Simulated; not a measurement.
# Pb2O2Sr6, r2SCAN: a self-consistent calculation at fixed positions

Program: an electronic-structure code (development build), plane waves with its own PAW datasets. The cell is strained, with displaced atoms. It was generated, and needn't be a real material.

## Input

Lengths are in Å, energies in eV and positions fractional. Keys for the starting density, mixing and convergence are left out.

```yaml
crystal:
  lattice:
    - [10.445127, 0.166005, 0.026153]
    - [0.083002, 5.118245, -0.059167]
    - [0.013077, -0.059167, 5.09791]
  atoms:
    - { symbol: Pb, position: [0.002234, 0.999259, 0.995509] }
    - { symbol: Pb, position: [0.502776, 0.993886, 0.985726] }
    - { symbol: O, position: [0.249085, 0.487305, 0.488681] }
    - { symbol: O, position: [0.745017, 0.495203, 0.51942] }
    - { symbol: Sr, position: [0.995943, 0.488139, 0.504488] }
    - { symbol: Sr, position: [0.495519, 0.50683, 0.503142] }
    - { symbol: Sr, position: [0.242036, 0.999086, 0.497875] }
    - { symbol: Sr, position: [0.742993, 0.002762, 0.498935] }
    - { symbol: Sr, position: [0.253038, 0.500872, 0.994854] }
    - { symbol: Sr, position: [0.745169, 0.492787, 0.999954] }
kpoints:
  mp_grid: { grid: [2, 4, 4], shift: [0.5, 0.5, 0.5] }
magnetization:
  spin_polarized: false
scf:
  occupations: { method: fermi_dirac }
  lower_state_search: "off"
hamiltonian:
  pseudopotentials: { kind: paw }
  xc: r2scan
basis:
  ecutwfc: 500
```

## Result

- Free energy: -46320.9758 eV per cell, -4632.0976 eV per atom (its zero depends on the PAW datasets)
- Energy extrapolated to zero smearing: -46320.9755 eV per cell
- Valence electrons: 100
- k-points at the start of the run: 16
- Spin: not polarised

Electrons near each atom are the smooth valence density's integral over a sphere (radii in Å: Pb 1.40, O 0.95, Sr 1.40). The spheres may overlap, only waves up to 11 Å⁻¹ are summed, and the values aren't ionic charges.

| Atom | Electrons |
|---|---|
| Pb 1 | 12.17 |
| Pb 2 | 12.18 |
| O 3 | 5.67 |
| O 4 | 5.67 |
| Sr 5 | 8.05 |
| Sr 6 | 8.07 |
| Sr 7 | 8.07 |
| Sr 8 | 8.07 |
| Sr 9 | 8.07 |
| Sr 10 | 8.08 |

Long-wave Fourier components of the smooth valence density, as the integral over the cell of the density times exp(-iG·r), in electrons:

| h k l | d, Å | Re | Im |
|---|---|---|---|
| 1 0 0 | 10.441 | -0.55 | 0.02 |
| 2 0 0 | 5.221 | -2.97 | -1.88 |
| 0 1 0 | 5.115 | -3.01 | -0.74 |
| 0 0 1 | 5.097 | -3.05 | 2.05 |
| 1 1 0 | 4.653 | 0.78 | -1.09 |
| 1 0 1 | 4.590 | -1.11 | -0.54 |
| 1 0 -1 | 4.570 | 0.73 | 0.71 |
| 1 -1 0 | 4.536 | 0.30 | 1.17 |
| 2 1 0 | 3.714 | 17.3 | -0.67 |
| 2 0 1 | 3.657 | 17.0 | 1.13 |
| 0 1 -1 | 3.653 | 17.0 | 0.74 |
| 2 0 -1 | 3.637 | 16.9 | -0.87 |
| 2 -1 0 | 3.596 | 16.9 | -2.76 |
| 0 1 1 | 3.569 | 16.6 | 1.19 |

This state isn't known to be the ground state.
